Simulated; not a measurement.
# Tl2Ba3Cl2O5, PBE: a self-consistent calculation at fixed positions

Program: an electronic-structure code (development build), plane waves with its own PAW datasets. The cell is strained, with displaced atoms. It was generated, and needn't be a real material.

## Input

Lengths are in Å, energies in eV and positions fractional. Keys for the starting density, mixing and convergence are left out.

```yaml
crystal:
  lattice:
    - [0.014396, 4.526658, -0.048922]
    - [4.294774, 0.014396, 0.019021]
    - [2.099123, 2.413175, -12.613232]
  atoms:
    - { symbol: Tl, position: [0.604302, 0.576972, 0.831395] }
    - { symbol: Tl, position: [0.435668, 0.400989, 0.163427] }
    - { symbol: Ba, position: [0.010119, 0.000573, 0.996369] }
    - { symbol: Ba, position: [0.158157, 0.152974, 0.677731] }
    - { symbol: Ba, position: [0.830908, 0.826476, 0.326067] }
    - { symbol: Cl, position: [0.716442, 0.730036, 0.577067] }
    - { symbol: Cl, position: [0.279429, 0.289575, 0.421779] }
    - { symbol: O, position: [0.470377, 0.496484, 0.001782] }
    - { symbol: O, position: [0.597671, 0.077858, 0.819702] }
    - { symbol: O, position: [0.098939, 0.571382, 0.817707] }
    - { symbol: O, position: [0.408829, 0.889144, 0.183765] }
    - { symbol: O, position: [0.914992, 0.401598, 0.185023] }
kpoints:
  mp_grid: { grid: [4, 4, 2], shift: [0.5, 0.5, 0.5] }
magnetization:
  spin_polarized: false
scf:
  occupations: { method: fermi_dirac }
  lower_state_search: "off"
hamiltonian:
  pseudopotentials: { kind: paw }
  xc: pbe
basis:
  ecutwfc: 420
```

## Result

- Free energy: -45741.9788 eV per cell, -3811.8316 eV per atom (its zero depends on the PAW datasets)
- Energy extrapolated to zero smearing: -45741.9681 eV per cell
- Valence electrons: 100
- k-points at the start of the run: 16
- Spin: not polarised

Electrons near each atom are the smooth valence density's integral over a sphere (radii in Å: Tl 1.40, Ba 1.40, Cl 1.28, O 0.95). The spheres may overlap, only waves up to 11 Å⁻¹ are summed, and the values aren't ionic charges.

| Atom | Electrons |
|---|---|
| Tl 1 | 11.43 |
| Tl 2 | 11.47 |
| Ba 3 | 7.30 |
| Ba 4 | 7.35 |
| Ba 5 | 7.35 |
| Cl 6 | 6.22 |
| Cl 7 | 6.22 |
| O 8 | 5.65 |
| O 9 | 5.61 |
| O 10 | 5.58 |
| O 11 | 5.60 |
| O 12 | 5.56 |

Long-wave Fourier components of the smooth valence density, as its integral over the cell times exp(-iG·r), in electrons:

| h k l | d, Å | Re | Im |
|---|---|---|---|
| 0 0 1 | 12.596 | 17.2 | 0.28 |
| 0 0 2 | 6.298 | -15.0 | 0.42 |
| 1 0 1 | 4.472 | -12.7 | 0.49 |
| 1 0 0 | 4.437 | -11.5 | 0.60 |
| 0 1 0 | 4.240 | -11.7 | -0.58 |
| 0 1 1 | 4.227 | -12.5 | -0.66 |
| 0 0 3 | 4.199 | -17.9 | -0.49 |
| 1 0 2 | 4.021 | -4.19 | -0.88 |
| 1 0 -1 | 3.948 | -4.09 | -1.85 |
| 0 1 -1 | 3.837 | -4.32 | -1.50 |
| 0 1 2 | 3.810 | -3.26 | -0.60 |
| 1 0 3 | 3.405 | 7.49 | -1.78 |
| 1 0 -2 | 3.330 | 7.81 | -3.15 |
| 0 1 -2 | 3.283 | 7.92 | 0.62 |

This state isn't known to be the ground state.
